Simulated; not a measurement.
# Cd8Mg2Na4Si2, PBE: a self-consistent calculation at fixed positions

Program: an electronic-structure code (development build), plane waves with its own PAW datasets. The cell is disordered. It was generated, and needn't be a real material.

## Input

Lengths are in Å, energies in eV and positions fractional. Keys for the starting density, mixing and convergence are left out.

```yaml
crystal:
  lattice:
    - [7.821527, 0.792821, -0.512577]
    - [-1.198159, 6.449522, -0.925173]
    - [1.461596, 0.376746, 6.522496]
  atoms:
    - { symbol: Cd, position: [0.846582, 0.420147, 0.8816] }
    - { symbol: Cd, position: [0.890336, 0.884989, 0.964525] }
    - { symbol: Cd, position: [0.015565, 0.670898, 0.604282] }
    - { symbol: Cd, position: [0.370988, 0.939258, 0.920819] }
    - { symbol: Mg, position: [0.579565, 0.664916, 0.002986] }
    - { symbol: Mg, position: [0.423836, 0.978814, 0.401426] }
    - { symbol: Cd, position: [0.152143, 0.611723, 0.943354] }
    - { symbol: Cd, position: [0.12887, 0.196426, 0.877072] }
    - { symbol: Cd, position: [0.872622, 0.625102, 0.257113] }
    - { symbol: Cd, position: [0.994372, 0.029221, 0.430021] }
    - { symbol: Na, position: [0.732193, 0.208417, 0.241343] }
    - { symbol: Na, position: [0.395983, 0.411032, 0.618791] }
    - { symbol: Na, position: [0.662011, 0.108491, 0.676289] }
    - { symbol: Na, position: [0.382671, 0.322264, 0.164962] }
    - { symbol: Si, position: [0.238685, 0.676553, 0.291555] }
    - { symbol: Si, position: [0.65114, 0.703639, 0.576305] }
kpoints:
  mp_grid: { grid: [3, 3, 3], shift: [0.0, 0.0, 0.0] }
magnetization:
  spin_polarized: false
scf:
  occupations: { method: fermi_dirac }
  lower_state_search: "off"
hamiltonian:
  pseudopotentials: { kind: paw }
  xc: pbe
basis:
  ecutwfc: 420
```

## Result

- Free energy: -77095.0801 eV per cell, -4818.4425 eV per atom (its zero depends on the PAW datasets)
- Energy extrapolated to zero smearing: -77095.0097 eV per cell
- Valence electrons: 224
- k-points at the start of the run: 14
- Spin: not polarised

Electrons near each atom are the smooth valence density's integral over a sphere (radii in Å: Cd 1.40, Mg 1.40, Na 1.40, Si 1.40). The spheres may overlap, only waves up to 11 Å⁻¹ are summed, and the values aren't ionic charges.

| Atom | Electrons |
|---|---|
| Cd 1 | 18.94 |
| Cd 2 | 18.90 |
| Cd 3 | 18.98 |
| Cd 4 | 18.85 |
| Mg 5 | 9.00 |
| Mg 6 | 8.97 |
| Cd 7 | 19.08 |
| Cd 8 | 18.86 |
| Cd 9 | 18.98 |
| Cd 10 | 18.72 |
| Na 11 | 8.41 |
| Na 12 | 8.41 |
| Na 13 | 8.48 |
| Na 14 | 8.45 |
| Si 15 | 3.32 |
| Si 16 | 3.06 |

Long-wave Fourier components of the smooth valence density, as its integral over the cell times exp(-iG·r), in electrons:

| h k l | d, Å | Re | Im |
|---|---|---|---|
| 1 0 0 | 7.766 | 49.7 | 1.45 |
| 0 0 1 | 6.569 | 38.5 | 19.9 |
| 0 1 0 | 6.567 | 3.09 | 20.0 |
| 1 0 1 | 5.439 | 17.4 | 0.99 |
| 1 -1 0 | 5.155 | -8.14 | -26.7 |
| 0 1 -1 | 4.925 | -15.2 | 7.19 |
| 1 1 0 | 4.885 | -15.6 | 9.97 |
| 1 0 -1 | 4.678 | -14.4 | -15.3 |
| 1 -1 1 | 4.485 | -16.0 | -6.08 |
| 0 1 1 | 4.406 | -6.09 | 2.09 |
| 1 1 1 | 3.945 | -8.27 | -24.8 |
| 1 1 -1 | 3.896 | -17.7 | -18.0 |
| 2 0 0 | 3.883 | 19.5 | 32.6 |
| 1 -1 -1 | 3.729 | 3.29 | 20.2 |

This state isn't known to be the ground state.
